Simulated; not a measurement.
# CH3, PBE: a self-consistent calculation at fixed positions

Program: an electronic-structure code (development build), plane waves with its own PAW datasets. The system is an isolated atom, molecule or cluster in a periodic box.

## Input

Lengths are in Å, energies in eV and positions fractional. Keys for the starting density, mixing and convergence are left out.

```yaml
crystal:
  lattice:
    - [11.50405, 0.0, 0.0]
    - [0.0, 11.800067, 0.0]
    - [0.0, 0.0, 10.489115]
  atoms:
    - { symbol: C, position: [0.495828319, 0.488350008, 0.53646003], spin: 1.0 }
    - { symbol: H, position: [0.562772841, 0.426947348, 0.526648871] }
    - { symbol: H, position: [0.437227159, 0.480702614, 0.458673305] }
    - { symbol: H, position: [0.52978667, 0.573052652, 0.541326695] }
kpoints:
  mp_grid: { grid: [1, 1, 1], shift: [0.0, 0.0, 0.0] }
magnetization:
  spin_polarized: true
scf:
  occupations: { method: fermi_dirac }
hamiltonian:
  pseudopotentials: { kind: paw }
  xc: pbe
basis:
  ecutwfc: 420
```

## Result

- Free energy: -297.0294 eV per cell, -74.2573 eV per atom (its zero depends on the PAW datasets)
- Energy extrapolated to zero smearing: -297.0294 eV per cell
- Valence electrons: 7
- k-points at the start of the run: 1
- Spin: collinear
- Total spin moment of the cell: about 1.0 μB

Electrons near each atom are the smooth valence density's integral over a sphere (radii in Å: C 1.06, H 0.66). The spheres may overlap, only waves up to 11 Å⁻¹ are summed, and the values aren't ionic charges. The spin moments are the program's own, from other spheres that don't overlap.

| Atom | Electrons | Spin moment, μB |
|---|---|---|
| C 1 | 4.26 | 0.17 |
| H 2 | 0.90 | 0.00 |
| H 3 | 0.91 | 0.00 |
| H 4 | 0.89 | 0.00 |

Long-wave Fourier components of the smooth valence density, as its integral over the cell times exp(-iG·r), in electrons:

| h k l | d, Å | Re | Im |
|---|---|---|---|
| 0 1 0 | 11.800 | -6.56 | -0.41 |
| 1 0 0 | 11.504 | -6.59 | 0.05 |
| 0 0 1 | 10.489 | -6.51 | 1.08 |
| 1 1 0 | 8.237 | 6.22 | 0.36 |
| 1 -1 0 | 8.237 | 6.16 | -0.37 |
| 0 1 1 | 7.840 | 6.12 | -0.61 |
| 0 1 -1 | 7.840 | 6.10 | 1.39 |
| 1 0 1 | 7.751 | 5.99 | -1.09 |
| 1 0 -1 | 7.751 | 6.29 | 0.98 |
| 1 1 1 | 6.478 | -5.66 | 0.64 |
| 1 1 -1 | 6.478 | -5.92 | -1.30 |
| 1 -1 1 | 6.478 | -5.60 | 1.30 |
| 1 -1 -1 | 6.478 | -5.88 | -0.59 |
| 0 2 0 | 5.900 | 5.41 | 0.72 |

This state isn't known to be the ground state.
